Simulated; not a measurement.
# I8C4H8, PBE: a self-consistent calculation at fixed positions

Program: an electronic-structure code (development build), plane waves with its own PAW datasets. The cell is disordered. It was generated, and needn't be a real material.

## Input

Lengths are in Å, energies in eV and positions fractional. Keys for the starting density, mixing and convergence are left out.

```yaml
crystal:
  lattice:
    - [7.869788, -1.235452, 0.990464]
    - [1.487507, 7.85649, 1.226225]
    - [-3.160074, -0.851715, 6.816959]
  atoms:
    - { symbol: I, position: [0.755237, 0.19278, 0.797804] }
    - { symbol: I, position: [0.325983, 0.256454, 0.836983] }
    - { symbol: I, position: [0.348009, 0.0032, 0.244587] }
    - { symbol: I, position: [0.800969, 0.397066, 0.418479] }
    - { symbol: I, position: [0.693338, 0.75705, 0.147974] }
    - { symbol: I, position: [0.092961, 0.368808, 0.164836] }
    - { symbol: I, position: [0.539943, 0.588734, 0.686508] }
    - { symbol: I, position: [0.1031, 0.743002, 0.583727] }
    - { symbol: C, position: [0.443614, 0.495181, 0.188429] }
    - { symbol: C, position: [0.869528, 0.832394, 0.851731] }
    - { symbol: C, position: [0.936429, 0.528152, 0.806187] }
    - { symbol: C, position: [0.179462, 0.696517, 0.024131] }
    - { symbol: H, position: [0.816288, 0.936762, 0.573482] }
    - { symbol: H, position: [0.031404, 0.154026, 0.586504] }
    - { symbol: H, position: [0.604344, 0.837768, 0.488789] }
    - { symbol: H, position: [0.778743, 0.155785, 0.155331] }
    - { symbol: H, position: [0.059018, 0.013996, 0.374121] }
    - { symbol: H, position: [0.0067, 0.913935, 0.138592] }
    - { symbol: H, position: [0.328323, 0.687937, 0.342378] }
    - { symbol: H, position: [0.138181, 0.98538, 0.866807] }
kpoints:
  mp_grid: { grid: [3, 3, 3], shift: [0.5, 0.0, 0.5] }
magnetization:
  spin_polarized: false
scf:
  occupations: { method: fermi_dirac }
  lower_state_search: "off"
hamiltonian:
  pseudopotentials: { kind: paw }
  xc: pbe
basis:
  ecutwfc: 420
```

## Result

- Free energy: -61194.0932 eV per cell, -3059.7047 eV per atom (its zero depends on the PAW datasets)
- Energy extrapolated to zero smearing: -61193.8546 eV per cell
- Valence electrons: 160
- k-points at the start of the run: 14
- Spin: not polarised

Electrons near each atom are the smooth valence density's integral over a sphere (radii in Å: I 1.40, C 1.06, H 0.66). The spheres may overlap, only waves up to 11 Å⁻¹ are summed, and the values aren't ionic charges.

| Atom | Electrons |
|---|---|
| I 1 | 14.88 |
| I 2 | 14.90 |
| I 3 | 14.88 |
| I 4 | 14.86 |
| I 5 | 14.89 |
| I 6 | 14.89 |
| I 7 | 14.88 |
| I 8 | 14.86 |
| C 9 | 2.88 |
| C 10 | 2.88 |
| C 11 | 2.90 |
| C 12 | 2.86 |
| H 13 | 0.43 |
| H 14 | 0.43 |
| H 15 | 0.42 |
| H 16 | 0.42 |
| H 17 | 0.43 |
| H 18 | 0.42 |
| H 19 | 0.43 |
| H 20 | 0.41 |

Long-wave Fourier components of the smooth valence density, as its integral over the cell times exp(-iG·r), in electrons:

| h k l | d, Å | Re | Im |
|---|---|---|---|
| 0 1 0 | 8.074 | -17.7 | -3.82 |
| 1 0 0 | 7.699 | 0.74 | 4.00 |
| 0 0 1 | 7.252 | 3.78 | 2.26 |
| 1 0 -1 | 6.216 | 1.51 | -1.47 |
| 1 1 0 | 5.678 | -7.91 | -14.3 |
| 0 1 -1 | 5.498 | 2.22 | -5.17 |
| 1 -1 0 | 5.471 | -2.12 | -7.42 |
| 0 1 1 | 5.298 | 15.7 | -18.1 |
| 1 1 -1 | 5.080 | 0.72 | -24.0 |
| 1 -1 -1 | 4.785 | 13.2 | 9.40 |
| 1 0 1 | 4.668 | -12.3 | -10.8 |
| 1 -1 1 | 4.044 | 22.4 | 26.1 |
| 1 1 1 | 4.039 | -53.0 | 40.4 |
| 0 2 0 | 4.037 | -23.4 | 5.29 |

This state isn't known to be the ground state.
